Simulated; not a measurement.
# Zr2In2Au3, a composed functional: a self-consistent calculation at fixed positions

Program: an electronic-structure code (development build), plane waves with its own PAW datasets. The cell is a crystal's, with a point defect. It was generated, and needn't be a real material.

## Input

Lengths are in Å, energies in eV and positions fractional. Keys for the starting density, mixing and convergence are left out.

```yaml
crystal:
  lattice:
    - [-6.79003, 3.414031, 3.413928]
    - [3.381943, -0.006007, 3.393792]
    - [3.386529, 3.407652, -0.010593]
  atoms:
    - { symbol: Zr, position: [0.253363, 0.768134, 0.739369] }
    - { symbol: Zr, position: [0.736165, 0.267904, 0.224241] }
    - { symbol: In, position: [0.961229, 0.997302, 0.953861] }
    - { symbol: In, position: [0.542218, 0.524143, 0.490184] }
    - { symbol: Au, position: [0.124477, 0.399983, 0.420884] }
    - { symbol: Au, position: [0.620936, 0.834917, 0.889404] }
    - { symbol: Au, position: [0.848391, 0.671251, 0.549494] }
kpoints:
  mp_grid: { grid: [3, 5, 5], shift: [0.0, 0.5, 0.0] }
magnetization:
  spin_polarized: false
scf:
  occupations: { method: fermi_dirac }
  lower_state_search: "off"
hamiltonian:
  pseudopotentials: { kind: paw }
  xc: { exchange: pbe, correlation: pbe }
basis:
  ecutwfc: 420
```

## Result

- Free energy: -59012.3137 eV per cell, -8430.3305 eV per atom (its zero depends on the PAW datasets)
- Energy extrapolated to zero smearing: -59012.2701 eV per cell
- Valence electrons: 107
- k-points at the start of the run: 38
- Spin: not polarised

Electrons near each atom are the smooth valence density's integral over a sphere (radii in Å: Zr 1.40, In 1.40, Au 1.40). The spheres may overlap, only waves up to 11 Å⁻¹ are summed, and the values aren't ionic charges.

| Atom | Electrons |
|---|---|
| Zr 1 | 9.77 |
| Zr 2 | 10.00 |
| In 3 | 11.55 |
| In 4 | 11.69 |
| Au 5 | 17.87 |
| Au 6 | 18.08 |
| Au 7 | 18.11 |

Long-wave Fourier components of the smooth valence density, as its integral over the cell times exp(-iG·r), in electrons:

| h k l | d, Å | Re | Im |
|---|---|---|---|
| 1 0 0 | 7.865 | 8.84 | 20.0 |
| 0 0 1 | 4.112 | -15.1 | 8.95 |
| 0 1 0 | 4.099 | -11.2 | 18.2 |
| 1 -1 -1 | 4.084 | -3.08 | 6.43 |
| 2 0 0 | 3.933 | -2.82 | -16.3 |
| 1 0 -1 | 3.932 | -7.21 | 12.0 |
| 1 -1 0 | 3.925 | 10.3 | 13.9 |
| 0 1 1 | 3.916 | 9.23 | 14.7 |
| 1 0 1 | 3.411 | -7.20 | 1.23 |
| 1 1 0 | 3.401 | -9.08 | -2.28 |
| 2 -1 -1 | 3.390 | -8.27 | -7.39 |
| 2 0 -1 | 3.123 | 7.64 | -2.88 |
| 2 -1 0 | 3.122 | 9.89 | 7.85 |
| 1 1 1 | 3.119 | 16.1 | -4.29 |

This state isn't known to be the ground state.
